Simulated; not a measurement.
# I2Na2S4F4, PBE: a self-consistent calculation at fixed positions

Program: an electronic-structure code (development build), plane waves with its own PAW datasets. The cell is a known structure type with other elements put in, at an estimated volume. It was generated, and needn't be a real material.

## Input

Lengths are in Å, energies in eV and positions fractional. Keys for the starting density, mixing and convergence are left out.

```yaml
crystal:
  lattice:
    - [3.728313, 3.913849, 0.0]
    - [3.728313, -3.913849, 0.0]
    - [0.0, 0.0, -7.910349]
  atoms:
    - { symbol: I, position: [0.53831, 0.46169, 0.75] }
    - { symbol: I, position: [0.46169, 0.53831, 0.25] }
    - { symbol: Na, position: [0.0, 0.0, 0.0] }
    - { symbol: Na, position: [0.0, 0.0, 0.5] }
    - { symbol: S, position: [0.6881, 0.3119, 0.9388] }
    - { symbol: S, position: [0.3119, 0.6881, 0.4388] }
    - { symbol: S, position: [0.3119, 0.6881, 0.0612] }
    - { symbol: S, position: [0.6881, 0.3119, 0.5612] }
    - { symbol: F, position: [0.248, 0.1736, 0.75] }
    - { symbol: F, position: [0.752, 0.8264, 0.25] }
    - { symbol: F, position: [0.1736, 0.248, 0.25] }
    - { symbol: F, position: [0.8264, 0.752, 0.75] }
kpoints:
  mp_grid: { grid: [4, 4, 3], shift: [0.5, 0.5, 0.0] }
magnetization:
  spin_polarized: false
scf:
  occupations: { method: fermi_dirac }
  lower_state_search: "off"
hamiltonian:
  pseudopotentials: { kind: paw }
  xc: pbe
basis:
  ecutwfc: 420
```

## Result

- Free energy: -24828.3082 eV per cell, -2069.0257 eV per atom (its zero depends on the PAW datasets)
- Energy extrapolated to zero smearing: -24828.3082 eV per cell
- Valence electrons: 104
- k-points at the start of the run: 12
- Spin: not polarised

Electrons near each atom are the smooth valence density's integral over a sphere (radii in Å: I 1.40, Na 1.40, S 1.32, F 0.96). The spheres may overlap, only waves up to 11 Å⁻¹ are summed, and the values aren't ionic charges.

| Atom | Electrons |
|---|---|
| I 1 | 16.18 |
| I 2 | 16.18 |
| Na 3 | 8.35 |
| Na 4 | 8.35 |
| S 5 | 6.05 |
| S 6 | 6.05 |
| S 7 | 6.05 |
| S 8 | 6.05 |
| F 9 | 6.68 |
| F 10 | 6.68 |
| F 11 | 6.68 |
| F 12 | 6.68 |

Long-wave Fourier components of the smooth valence density, as its integral over the cell times exp(-iG·r), in electrons:

| h k l | d, Å | Re | Im |
|---|---|---|---|
| 0 1 0 | 5.399 | -12.0 | 0.00 |
| 1 0 0 | 5.399 | -12.0 | 0.00 |
| 0 1 1 | 4.459 | 10.6 | 0.00 |
| 0 1 -1 | 4.459 | -10.6 | 0.00 |
| 1 0 1 | 4.459 | -10.6 | 0.00 |
| 1 0 -1 | 4.459 | 10.6 | 0.00 |
| 0 0 2 | 3.955 | -23.2 | 0.00 |
| 1 -1 0 | 3.914 | 46.9 | 0.00 |
| 1 1 0 | 3.728 | 30.6 | 0.00 |
| 1 -1 1 | 3.508 | 24.4 | 0.00 |
| 1 -1 -1 | 3.508 | -24.4 | 0.00 |
| 0 1 2 | 3.191 | 25.1 | 0.00 |
| 0 1 -2 | 3.191 | 25.1 | 0.00 |
| 1 0 2 | 3.191 | 25.1 | 0.00 |

This state isn't known to be the ground state.
